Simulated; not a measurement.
# Tl3Bi, a composed functional: a self-consistent calculation at fixed positions

Program: an electronic-structure code (development build), plane waves with its own PAW datasets. The cell is a crystal's, with a point defect. It was generated, and needn't be a real material.

## Input

Lengths are in Å, energies in eV and positions fractional. Keys for the starting density, mixing and convergence are left out.

```yaml
crystal:
  lattice:
    - [3.642154, 0.019044, -3.643906]
    - [0.019088, 3.675713, 4.4e-05]
    - [3.664429, 0.019132, 3.666181]
  atoms:
    - { symbol: Tl, position: [0.982451, 0.506656, 0.499976] }
    - { symbol: Tl, position: [0.505417, 0.48519, 0.016683] }
    - { symbol: Bi, position: [0.026947, 0.022626, 0.984052] }
    - { symbol: Tl, position: [0.49351, 0.996073, 0.516272] }
kpoints:
  mp_grid: { grid: [4, 5, 4], shift: [0.5, 0.5, 0.0] }
magnetization:
  spin_polarized: false
scf:
  occupations: { method: gaussian, width: 0.0117 }
  lower_state_search: "off"
hamiltonian:
  pseudopotentials: { kind: paw }
  xc: { exchange: { pbe: 0.89, rpw86: 0.11 }, correlation: pbe }
basis:
  ecutwfc: 420
```

## Result

- Free energy: -46764.4047 eV per cell, -11691.1012 eV per atom (its zero depends on the PAW datasets)
- Energy extrapolated to zero smearing: -46764.4046 eV per cell
- Valence electrons: 54
- k-points at the start of the run: 40
- Spin: not polarised

Electrons near each atom are the smooth valence density's integral over a sphere (radii in Å: Tl 1.40, Bi 1.40). The spheres may overlap, only waves up to 11 Å⁻¹ are summed, and the values aren't ionic charges.

| Atom | Electrons |
|---|---|
| Tl 1 | 11.37 |
| Tl 2 | 11.38 |
| Bi 3 | 12.90 |
| Tl 4 | 11.36 |

Long-wave Fourier components of the smooth valence density, as its integral over the cell times exp(-iG·r), in electrons:

| h k l | d, Å | Re | Im |
|---|---|---|---|
| 0 0 1 | 5.183 | 1.47 | 1.14 |
| 1 0 0 | 5.152 | 1.33 | -0.92 |
| 0 1 0 | 3.676 | 1.14 | -1.57 |
| 1 0 -1 | 3.655 | 0.84 | -2.85 |
| 1 0 1 | 3.653 | 1.30 | -0.93 |
| 0 1 1 | 3.009 | 0.97 | 0.00 |
| 1 1 0 | 3.003 | 0.62 | -2.94 |
| 0 1 -1 | 2.988 | 0.91 | -4.39 |
| 1 -1 0 | 2.982 | 1.00 | -2.23 |
| 1 1 1 | 2.605 | 23.9 | -1.48 |
| 1 1 -1 | 2.592 | 23.2 | -0.34 |
| 0 0 2 | 2.592 | 23.6 | -1.05 |
| 1 -1 -1 | 2.592 | 23.8 | 0.59 |
| 1 -1 1 | 2.578 | 23.5 | -0.47 |

This state isn't known to be the ground state.
